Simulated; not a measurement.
# GdSi2, PBE: a self-consistent calculation at fixed positions

Program: an electronic-structure code (development build), plane waves with its own PAW datasets. The cell is a known structure type with other elements put in, at an estimated volume. It was generated, and needn't be a real material.

## Input

Lengths are in Å, energies in eV and positions fractional. Keys for the starting density, mixing and convergence are left out.

```yaml
crystal:
  lattice:
    - [4.113754, 0.0, 0.0]
    - [-2.056877, 3.56262, 0.0]
    - [0.0, 0.0, 4.029979]
  atoms:
    - { symbol: Gd, position: [0.0, 0.0, 0.0] }
    - { symbol: Si, position: [0.3333, 0.6667, 0.5] }
    - { symbol: Si, position: [0.6666, 0.3333, 0.5] }
kpoints:
  mp_grid: { grid: [5, 5, 5], shift: [0.0, 0.0, 0.0] }
magnetization:
  spin_polarized: false
scf:
  occupations: { method: fermi_dirac }
  lower_state_search: "off"
hamiltonian:
  pseudopotentials: { kind: paw }
  xc: pbe
basis:
  ecutwfc: 420
```

## Result

- Free energy: -10598.8515 eV per cell, -3532.9505 eV per atom (its zero depends on the PAW datasets)
- Energy extrapolated to zero smearing: -10598.4594 eV per cell
- Valence electrons: 26
- k-points at the start of the run: 27
- Spin: not polarised

Electrons near each atom are the smooth valence density's integral over a sphere (radii in Å: Gd 1.40, Si 1.40). The spheres may overlap, only waves up to 11 Å⁻¹ are summed, and the values aren't ionic charges.

| Atom | Electrons |
|---|---|
| Gd 1 | 15.90 |
| Si 2 | 3.53 |
| Si 3 | 3.53 |

Long-wave Fourier components of the smooth valence density, as its integral over the cell times exp(-iG·r), in electrons:

| h k l | d, Å | Re | Im |
|---|---|---|---|
| 0 0 1 | 4.030 | 9.04 | 0.00 |
| 0 1 0 | 3.563 | 10.4 | 0.00 |
| 1 0 0 | 3.563 | 10.4 | 0.00 |
| 1 -1 0 | 3.563 | 10.4 | 0.00 |
| 0 1 1 | 2.669 | 10.1 | 0.00 |
| 0 1 -1 | 2.669 | 10.1 | 0.00 |
| 1 0 1 | 2.669 | 10.1 | 0.00 |
| 1 0 -1 | 2.669 | 10.1 | 0.00 |
| 1 -1 1 | 2.669 | 10.1 | 0.00 |
| 1 -1 -1 | 2.669 | 10.1 | 0.00 |
| 1 1 0 | 2.057 | 7.02 | 0.00 |
| 1 -2 0 | 2.057 | 7.02 | 0.00 |
| 2 -1 0 | 2.057 | 7.02 | 0.00 |
| 0 0 2 | 2.015 | 6.71 | 0.00 |

This state isn't known to be the ground state.
